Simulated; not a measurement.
# B2Ru3La, LDA: a self-consistent calculation at fixed positions

Program: an electronic-structure code (development build), plane waves with its own PAW datasets. The cell is a slab in vacuum. It was generated, and needn't be a real material.

## Input

Lengths are in Å, energies in eV and positions fractional. Keys for the starting density, mixing and convergence are left out.

```yaml
crystal:
  lattice:
    - [5.563639, 0.0, 0.0]
    - [2.421297, 4.787351, 0.0]
    - [0.0, 0.0, 10.313218]
  atoms:
    - { symbol: B, position: [0.308732, 0.424078, 0.229042] }
    - { symbol: B, position: [0.630035, 0.732722, 0.209235] }
    - { symbol: Ru, position: [0.522578, 0.461452, 0.08295] }
    - { symbol: Ru, position: [0.559508, 0.007055, 0.085096] }
    - { symbol: Ru, position: [0.00959, 0.548221, 0.070721] }
    - { symbol: La, position: [0.979363, 0.11043, 0.196839] }
kpoints:
  mp_grid: { grid: [4, 4, 1], shift: [0.5, 0.5, 0.0] }
magnetization:
  spin_polarized: false
scf:
  occupations: { method: fermi_dirac }
  lower_state_search: "off"
hamiltonian:
  pseudopotentials: { kind: paw }
  xc: lda
basis:
  ecutwfc: 420
```

## Result

- Free energy: -23642.7203 eV per cell, -3940.4534 eV per atom (its zero depends on the PAW datasets)
- Energy extrapolated to zero smearing: -23642.5955 eV per cell
- Valence electrons: 65
- k-points at the start of the run: 8
- Spin: not polarised

Electrons near each atom are the smooth valence density's integral over a sphere (radii in Å: B 1.15, Ru 1.40, La 1.40). The spheres may overlap, only waves up to 11 Å⁻¹ are summed, and the values aren't ionic charges.

| Atom | Electrons |
|---|---|
| B 1 | 2.64 |
| B 2 | 2.91 |
| Ru 3 | 15.49 |
| Ru 4 | 15.50 |
| Ru 5 | 15.13 |
| La 6 | 8.37 |

Long-wave Fourier components of the smooth valence density, as the integral over the cell of the density times exp(-iG·r), in electrons:

| h k l | d, Å | Re | Im |
|---|---|---|---|
| 0 0 1 | 10.313 | 44.6 | -36.8 |
| 0 0 2 | 5.157 | 11.3 | -40.2 |
| 1 0 0 | 4.965 | -7.30 | 6.33 |
| 0 1 0 | 4.787 | -8.79 | -3.14 |
| 1 1 0 | 4.651 | -6.85 | 7.88 |
| 1 0 1 | 4.473 | -4.37 | 7.97 |
| 1 0 -1 | 4.473 | -11.0 | 2.55 |
| 0 1 1 | 4.342 | -12.1 | 1.45 |
| 0 1 -1 | 4.342 | -5.93 | -2.88 |
| 1 1 1 | 4.240 | -5.49 | 9.05 |
| 1 1 -1 | 4.240 | -10.3 | 6.82 |
| 1 0 2 | 3.576 | -0.78 | 9.50 |
| 1 0 -2 | 3.576 | -11.1 | -5.19 |
| 0 1 2 | 3.509 | -9.80 | 8.17 |

This state isn't known to be the ground state.
